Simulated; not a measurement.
# Pb4Co2Tb2, PBE: a self-consistent calculation at fixed positions

Program: an electronic-structure code (development build), plane waves with its own PAW datasets. The cell is a known structure type with other elements put in, at an estimated volume. It was generated, and needn't be a real material.

## Input

Lengths are in Å, energies in eV and positions fractional. Keys for the starting density, mixing and convergence are left out.

```yaml
crystal:
  lattice:
    - [4.58679042, 0.0, 0.0]
    - [2.29339571, -9.13292571, 0.0]
    - [0.0, 0.0, -4.50102545]
  atoms:
    - { symbol: Pb, position: [0.4508, 0.0984, 0.75] }
    - { symbol: Pb, position: [0.5492, 0.9016, 0.25] }
    - { symbol: Pb, position: [0.7482, 0.5036, 0.75] }
    - { symbol: Pb, position: [0.2518, 0.4964, 0.25] }
    - { symbol: Co, position: [0.3167, 0.3666, 0.75], spin: 3.0 }
    - { symbol: Co, position: [0.6833, 0.6334, 0.25], spin: -3.0 }
    - { symbol: Tb, position: [0.105, 0.79, 0.75], spin: 6.0 }
    - { symbol: Tb, position: [0.895, 0.21, 0.25], spin: -6.0 }
kpoints:
  mp_grid: { grid: [4, 2, 4], shift: [0.0, 0.0, 0.0] }
magnetization:
  spin_polarized: true
scf:
  occupations: { method: fermi_dirac }
hamiltonian:
  pseudopotentials: { kind: paw }
  xc: pbe
basis:
  ecutwfc: 420
```

## Result

- Free energy: -77765.4725 eV per cell, -9720.6841 eV per atom (its zero depends on the PAW datasets)
- Energy extrapolated to zero smearing: -77765.1888 eV per cell
- Valence electrons: 128
- k-points at the start of the run: 18
- Spin: collinear
- Total spin moment of the cell: about 0.0 μB

Electrons near each atom are the smooth valence density's integral over a sphere (radii in Å: Pb 1.40, Co 1.39, Tb 1.40). The spheres may overlap, only waves up to 11 Å⁻¹ are summed, and the values aren't ionic charges. The spin moments are the program's own, from other spheres that don't overlap.

| Atom | Electrons | Spin moment, μB |
|---|---|---|
| Pb 1 | 12.25 | 0.00 |
| Pb 2 | 12.25 | 0.00 |
| Pb 3 | 12.31 | 0.00 |
| Pb 4 | 12.31 | 0.00 |
| Co 5 | 16.85 | -0.04 |
| Co 6 | 16.85 | 0.04 |
| Tb 7 | 16.64 | 5.75 |
| Tb 8 | 16.65 | -5.74 |

Long-wave Fourier components of the smooth valence density, as its integral over the cell times exp(-iG·r), in electrons:

| h k l | d, Å | Re | Im |
|---|---|---|---|
| 0 1 0 | 9.133 | -17.9 | 0.00 |
| 0 2 0 | 4.566 | -1.47 | 0.00 |
| 1 0 0 | 4.449 | -8.73 | 0.00 |
| 1 1 0 | 4.449 | -8.73 | 0.00 |
| 0 1 1 | 4.037 | 5.19 | 0.00 |
| 0 1 -1 | 4.037 | -5.19 | 0.00 |
| 1 2 0 | 3.664 | 5.75 | 0.00 |
| 1 -1 0 | 3.664 | 5.75 | 0.00 |
| 0 2 1 | 3.206 | -21.7 | 0.00 |
| 0 2 -1 | 3.206 | 21.7 | 0.00 |
| 1 0 1 | 3.164 | 27.4 | 0.00 |
| 1 0 -1 | 3.164 | -27.4 | 0.00 |
| 1 1 1 | 3.164 | -27.4 | 0.00 |
| 1 1 -1 | 3.164 | 27.4 | 0.00 |

This state isn't known to be the ground state. An open f shell has many self-consistent states, and a run often ends in a higher one.
